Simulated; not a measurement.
# Cd4Pd4, a composed functional: a self-consistent calculation at fixed positions

Program: an electronic-structure code (development build), plane waves with its own PAW datasets. The cell is strained, with displaced atoms. It was generated, and needn't be a real material.

## Input

Lengths are in Å, energies in eV and positions fractional. Keys for the starting density, mixing and convergence are left out.

```yaml
crystal:
  lattice:
    - [6.014903, -0.198728, 0.090416]
    - [-0.198728, 6.036249, -0.121243]
    - [0.054218, -0.072703, 3.542093]
  atoms:
    - { symbol: Cd, position: [0.011535, 0.010846, 0.002558] }
    - { symbol: Cd, position: [0.003957, 0.521577, 0.961711] }
    - { symbol: Cd, position: [0.496094, 0.998207, 0.014095] }
    - { symbol: Cd, position: [0.479787, 0.485204, 0.035272] }
    - { symbol: Pd, position: [0.275942, 0.256398, 0.479086] }
    - { symbol: Pd, position: [0.247684, 0.743741, 0.53622] }
    - { symbol: Pd, position: [0.756962, 0.256284, 0.514208] }
    - { symbol: Pd, position: [0.754654, 0.742064, 0.50489] }
kpoints:
  mp_grid: { grid: [3, 3, 5], shift: [0.5, 0.0, 0.0] }
magnetization:
  spin_polarized: false
scf:
  occupations: { method: fermi_dirac }
  lower_state_search: "off"
hamiltonian:
  pseudopotentials: { kind: paw }
  xc: { exchange: rpbe, correlation: vwn5 }
basis:
  ecutwfc: 420
```

## Result

- Free energy: -61402.3935 eV per cell, -7675.2992 eV per atom (its zero depends on the PAW datasets)
- Energy extrapolated to zero smearing: -61402.3496 eV per cell
- Valence electrons: 152
- k-points at the start of the run: 23
- Spin: not polarised

Electrons near each atom are the smooth valence density's integral over a sphere (radii in Å: Cd 1.40, Pd 1.40). The spheres may overlap, only waves up to 11 Å⁻¹ are summed, and the values aren't ionic charges.

| Atom | Electrons |
|---|---|
| Cd 1 | 18.96 |
| Cd 2 | 19.07 |
| Cd 3 | 19.00 |
| Cd 4 | 19.11 |
| Pd 5 | 17.56 |
| Pd 6 | 17.52 |
| Pd 7 | 17.39 |
| Pd 8 | 17.39 |

Long-wave Fourier components of the smooth valence density, as its integral over the cell times exp(-iG·r), in electrons:

| h k l | d, Å | Re | Im |
|---|---|---|---|
| 0 1 0 | 6.023 | -2.52 | -0.27 |
| 1 0 0 | 6.003 | -1.10 | -4.24 |
| 1 -1 0 | 4.397 | -0.06 | -4.06 |
| 1 1 0 | 4.120 | -0.10 | 5.40 |
| 0 0 1 | 3.539 | 6.55 | 1.55 |
| 0 1 -1 | 3.105 | 7.19 | 1.73 |
| 1 0 1 | 3.087 | 0.32 | 3.76 |
| 1 0 -1 | 3.011 | 1.55 | -11.3 |
| 0 2 0 | 3.011 | 6.37 | -2.89 |
| 2 0 0 | 3.002 | 7.13 | 6.58 |
| 0 1 1 | 3.000 | -1.46 | -1.79 |
| 1 -1 1 | 2.826 | 0.26 | -8.88 |
| 1 -2 0 | 2.765 | 0.19 | 4.67 |
| 2 -1 0 | 2.759 | -2.16 | -3.23 |

This state isn't known to be the ground state.
